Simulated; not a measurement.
# I2Cs2H2, a composed functional: a self-consistent calculation at fixed positions

Program: an electronic-structure code (development build), plane waves with its own PAW datasets. The cell is a known structure type with other elements put in, then strained and with its atoms displaced. It was generated, and needn't be a real material.

## Input

Lengths are in Å, energies in eV and positions fractional. Keys for the starting density, mixing and convergence are left out.

```yaml
crystal:
  lattice:
    - [4.82882, 0.041423, 0.01996]
    - [0.041423, 4.851776, 0.019999]
    - [0.03281, 0.032874, 8.002219]
  atoms:
    - { symbol: I, position: [0.233895, 0.297339, 0.629282] }
    - { symbol: I, position: [0.740033, 0.747649, 0.365497] }
    - { symbol: Cs, position: [0.15431, 0.174712, 0.196653] }
    - { symbol: Cs, position: [0.751044, 0.731966, 0.798174] }
    - { symbol: H, position: [0.757843, 0.207361, 0.994656] }
    - { symbol: H, position: [0.249153, 0.714954, 0.988519] }
kpoints:
  mp_grid: { grid: [4, 4, 3], shift: [0.0, 0.5, 0.5] }
magnetization:
  spin_polarized: false
scf:
  occupations: { method: fermi_dirac }
  lower_state_search: "off"
hamiltonian:
  pseudopotentials: { kind: paw }
  xc: { exchange: rpbe, correlation: pbe }
basis:
  ecutwfc: 420
```

## Result

- Free energy: -26436.0783 eV per cell, -4406.0131 eV per atom (its zero depends on the PAW datasets)
- Energy extrapolated to zero smearing: -26435.9444 eV per cell
- Valence electrons: 54
- k-points at the start of the run: 24
- Spin: not polarised

Electrons near each atom are the smooth valence density's integral over a sphere (radii in Å: I 1.40, Cs 1.40, H 0.66). The spheres may overlap, only waves up to 11 Å⁻¹ are summed, and the values aren't ionic charges.

| Atom | Electrons |
|---|---|
| I 1 | 15.08 |
| I 2 | 15.11 |
| Cs 3 | 6.73 |
| Cs 4 | 6.73 |
| H 5 | 0.55 |
| H 6 | 0.54 |

Long-wave Fourier components of the smooth valence density, as its integral over the cell times exp(-iG·r), in electrons:

| h k l | d, Å | Re | Im |
|---|---|---|---|
| 0 0 1 | 8.002 | -14.5 | -0.16 |
| 0 1 0 | 4.851 | -2.23 | 1.21 |
| 1 0 0 | 4.828 | 3.80 | 1.05 |
| 0 1 1 | 4.163 | 12.8 | -5.28 |
| 1 0 1 | 4.149 | 10.8 | -0.65 |
| 0 1 -1 | 4.133 | -6.29 | 5.13 |
| 1 0 -1 | 4.119 | -9.64 | 1.43 |
| 0 0 2 | 4.001 | -8.00 | -0.12 |
| 1 1 0 | 3.452 | -26.5 | -2.09 |
| 1 -1 0 | 3.393 | 27.4 | 5.33 |
| 1 1 1 | 3.183 | 9.54 | -2.84 |
| 1 1 -1 | 3.156 | 18.6 | -0.42 |
| 1 -1 1 | 3.124 | -14.8 | -3.58 |
| 1 -1 -1 | 3.124 | -11.1 | -1.84 |

This state isn't known to be the ground state.
